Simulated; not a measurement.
# GeRb2Cl6, a composed functional: a self-consistent calculation at fixed positions

Program: an electronic-structure code (development build), plane waves with its own PAW datasets. The cell is a known structure type with other elements put in, at an estimated volume. It was generated, and needn't be a real material.

## Input

Lengths are in Å, energies in eV and positions fractional. Keys for the starting density, mixing and convergence are left out.

```yaml
crystal:
  lattice:
    - [0.0, 4.915606, 4.915606]
    - [4.915606, 0.0, 4.915606]
    - [4.915606, 4.915606, 0.0]
  atoms:
    - { symbol: Ge, position: [0.5, 0.5, 0.5] }
    - { symbol: Rb, position: [0.75, 0.75, 0.75] }
    - { symbol: Rb, position: [0.25, 0.25, 0.25] }
    - { symbol: Cl, position: [0.25833, 0.74167, 0.74167] }
    - { symbol: Cl, position: [0.74167, 0.25833, 0.74167] }
    - { symbol: Cl, position: [0.74167, 0.25833, 0.25833] }
    - { symbol: Cl, position: [0.25833, 0.74167, 0.25833] }
    - { symbol: Cl, position: [0.74167, 0.74167, 0.25833] }
    - { symbol: Cl, position: [0.25833, 0.25833, 0.74167] }
kpoints:
  mp_grid: { grid: [3, 3, 3], shift: [0.0, 0.0, 0.0] }
magnetization:
  spin_polarized: false
scf:
  occupations: { method: gaussian, width: 0.0171 }
  lower_state_search: "off"
hamiltonian:
  pseudopotentials: { kind: paw }
  xc: { exchange: b88, correlation: vwn5 }
basis:
  ecutwfc: 420
```

## Result

- Free energy: -17608.4683 eV per cell, -1956.4965 eV per atom (its zero depends on the PAW datasets)
- Energy extrapolated to zero smearing: -17608.4683 eV per cell
- Valence electrons: 74
- k-points at the start of the run: 4
- Spin: not polarised

Electrons near each atom are the smooth valence density's integral over a sphere (radii in Å: Ge 1.40, Rb 1.40, Cl 1.28). The spheres may overlap, only waves up to 11 Å⁻¹ are summed, and the values aren't ionic charges.

| Atom | Electrons |
|---|---|
| Ge 1 | 12.91 |
| Rb 2 | 7.50 |
| Rb 3 | 7.50 |
| Cl 4 | 6.24 |
| Cl 5 | 6.24 |
| Cl 6 | 6.24 |
| Cl 7 | 6.24 |
| Cl 8 | 6.24 |
| Cl 9 | 6.24 |

Long-wave Fourier components of the smooth valence density, as its integral over the cell times exp(-iG·r), in electrons:

| h k l | d, Å | Re | Im |
|---|---|---|---|
| 0 0 1 | 5.676 | -14.0 | 0.00 |
| 0 1 0 | 5.676 | -14.0 | 0.00 |
| 1 0 0 | 5.676 | -14.0 | 0.00 |
| 1 1 1 | 5.676 | -14.0 | 0.00 |
| 0 1 1 | 4.916 | 9.73 | 0.00 |
| 1 0 1 | 4.916 | 9.73 | 0.00 |
| 1 1 0 | 4.916 | 9.73 | 0.00 |
| 0 1 -1 | 3.476 | 11.6 | 0.00 |
| 1 0 -1 | 3.476 | 11.6 | 0.00 |
| 1 1 2 | 3.476 | 11.6 | 0.00 |
| 1 2 1 | 3.476 | 11.6 | 0.00 |
| 1 -1 0 | 3.476 | 11.6 | 0.00 |
| 2 1 1 | 3.476 | 11.6 | 0.00 |
| 0 1 2 | 2.964 | -9.08 | 0.00 |

This state isn't known to be the ground state.
